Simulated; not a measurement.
# NaErO2, r2SCAN with spin-orbit coupling: a self-consistent calculation at fixed positions

Program: an electronic-structure code (development build), plane waves with its own PAW datasets. The cell is strained, with displaced atoms. It was generated, and needn't be a real material.

## Input

Lengths are in Å, energies in eV and positions fractional. Keys for the starting density, mixing and convergence are left out.

```yaml
crystal:
  lattice:
    - [1.621964, -2.934096, 0.081562]
    - [-1.722524, 0.766032, 5.699214]
    - [-1.864706, -3.074243, 0.093582]
  atoms:
    - { symbol: Na, position: [0.01191, 0.52108, 0.474934] }
    - { symbol: Er, position: [0.966002, 0.973937, 0.037101], spin: 3, spin_axis: [-0.51844, -0.85472, 0.02602] }
    - { symbol: O, position: [0.591348, 0.788895, 0.684578] }
    - { symbol: O, position: [0.459815, 0.198441, 0.249726] }
kpoints:
  mp_grid: { grid: [6, 3, 6], shift: [0.5, 0.5, 0.5] }
magnetization:
  noncollinear: true
  spin_orbit: true
scf:
  occupations: { method: fermi_dirac }
hamiltonian:
  pseudopotentials: { kind: paw_fr }
  xc: r2scan
basis:
  ecutwfc: 500
```

## Result

- Free energy: -14709.5387 eV per cell, -3677.3847 eV per atom (its zero depends on the PAW datasets)
- Energy extrapolated to zero smearing: -14709.5387 eV per cell
- Valence electrons: 43
- k-points at the start of the run: 108
- Spin: spinor wavefunctions
- Total spin moment of the cell: about (-1.5, -2.5, 0.1) μB

Electrons near each atom are the smooth valence density's integral over a sphere (radii in Å: Na 1.40, Er 1.40, O 0.95). The spheres may overlap, only waves up to 11 Å⁻¹ are summed, and the values aren't ionic charges. The spin moments are the program's own, under a smooth weight round each atom that overlaps its neighbours', so an atom can show some of a neighbour's spin and they needn't add up to the total.

| Atom | Electrons | Spin moment (x, y, z), μB |
|---|---|---|
| Na 1 | 8.31 | 0.00, 0.00, 0.00 |
| Er 2 | 20.00 | -1.47, -2.43, 0.07 |
| O 3 | 5.74 | -0.04, -0.07, 0.00 |
| O 4 | 5.65 | -0.03, -0.04, 0.00 |

Long-wave Fourier components of the smooth valence density, as the integral over the cell of the density times exp(-iG·r), in electrons:

| h k l | d, Å | Re | Im |
|---|---|---|---|
| 0 1 0 | 5.715 | 14.0 | 4.21 |
| 0 0 1 | 3.050 | 5.64 | -4.77 |
| 1 0 1 | 2.978 | 5.78 | -0.93 |
| 0 1 1 | 2.962 | 12.0 | -3.06 |
| 0 2 0 | 2.858 | 12.1 | 2.22 |
| 1 -1 0 | 2.855 | 8.52 | 0.10 |
| 1 -1 1 | 2.776 | 11.1 | -1.16 |
| 1 0 0 | 2.775 | 11.9 | 3.70 |
| 1 1 1 | 2.523 | 25.8 | 2.16 |
| 0 1 -1 | 2.483 | 24.3 | 1.93 |
| 1 -2 0 | 2.379 | 25.1 | -2.08 |
| 0 2 1 | 2.346 | 3.49 | 1.02 |
| 1 1 0 | 2.246 | 0.53 | 5.96 |
| 1 -2 1 | 2.193 | 2.76 | -5.66 |

This state isn't known to be the ground state. An open f shell has many self-consistent states, and a run often ends in a higher one.
